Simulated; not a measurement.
# Pb4O2F2Br2, Hartree-Fock: a self-consistent calculation at fixed positions

Program: an electronic-structure code (development build), plane waves with its own PAW datasets. The cell is a known structure type with other elements put in, at an estimated volume. It was generated, and needn't be a real material.

## Input

Lengths are in Å, energies in eV and positions fractional. Keys for the starting density, mixing and convergence are left out.

```yaml
crystal:
  lattice:
    - [-5.749688, 0.0, 0.0]
    - [0.0, -5.749688, 0.0]
    - [0.0, 2.874844, 6.302448]
  atoms:
    - { symbol: Pb, position: [0.7771, 0.89635, 0.2927] }
    - { symbol: Pb, position: [0.2229, 0.39635, 0.2927] }
    - { symbol: Pb, position: [0.7771, 0.60365, 0.7073] }
    - { symbol: Pb, position: [0.2229, 0.10365, 0.7073] }
    - { symbol: O, position: [0.0, 0.25, 0.5] }
    - { symbol: O, position: [0.0, 0.75, 0.5] }
    - { symbol: F, position: [0.5, 0.25, 0.5] }
    - { symbol: F, position: [0.5, 0.75, 0.5] }
    - { symbol: Br, position: [0.7742, 0.25, 0.0] }
    - { symbol: Br, position: [0.2258, 0.75, 0.0] }
kpoints:
  mp_grid: { grid: [2, 2, 2], shift: [0, 0, 0] }
magnetization:
  spin_polarized: false
scf:
  occupations: { method: fermi_dirac }
hamiltonian:
  pseudopotentials: { kind: paw }
  xc: hf
basis:
  ecutwfc: 420
```

## Result

The hybrid ran on the mesh above. Its free energy and density were then corrected to a 3×4×3 mesh, by adding the change that a PBE run showed between the two meshes.

- Free energy: -55296.7343 eV per cell, -5529.6734 eV per atom (its zero depends on the PAW datasets)
- Valence electrons: 96
- k-points at the start of the run: 6
- Spin: not polarised

Electrons near each atom are the smooth valence density's integral over a sphere (radii in Å: Pb 1.40, O 0.95, F 0.96, Br 1.40). The spheres may overlap, only waves up to 11 Å⁻¹ are summed, and the values aren't ionic charges.

| Atom | Electrons |
|---|---|
| Pb 1 | 11.75 |
| Pb 2 | 11.75 |
| Pb 3 | 11.75 |
| Pb 4 | 11.75 |
| O 5 | 5.79 |
| O 6 | 5.79 |
| F 7 | 6.84 |
| F 8 | 6.84 |
| Br 9 | 6.20 |
| Br 10 | 6.20 |

Long-wave Fourier components of the smooth valence density, as its integral over the cell times exp(-iG·r), in electrons:

| h k l | d, Å | Re | Im |
|---|---|---|---|
| 0 0 1 | 6.302 | -25.5 | 0.00 |
| 1 0 0 | 5.750 | 7.37 | 0.00 |
| 1 0 1 | 4.248 | 1.46 | 0.00 |
| 1 0 -1 | 4.248 | 1.46 | 0.00 |
| 1 1 0 | 3.869 | -13.8 | 0.00 |
| 1 1 -1 | 3.869 | -13.8 | 0.00 |
| 1 -1 0 | 3.869 | 13.8 | 0.00 |
| 1 -1 1 | 3.869 | 13.8 | 0.00 |
| 0 0 2 | 3.151 | 0.31 | 0.00 |
| 1 1 1 | 2.922 | 31.9 | 0.00 |
| 1 1 -2 | 2.922 | 31.9 | 0.00 |
| 1 -1 2 | 2.922 | -31.9 | 0.00 |
| 1 -1 -1 | 2.922 | -31.9 | 0.00 |
| 0 2 -1 | 2.875 | -14.0 | 0.00 |

This state isn't known to be the ground state.
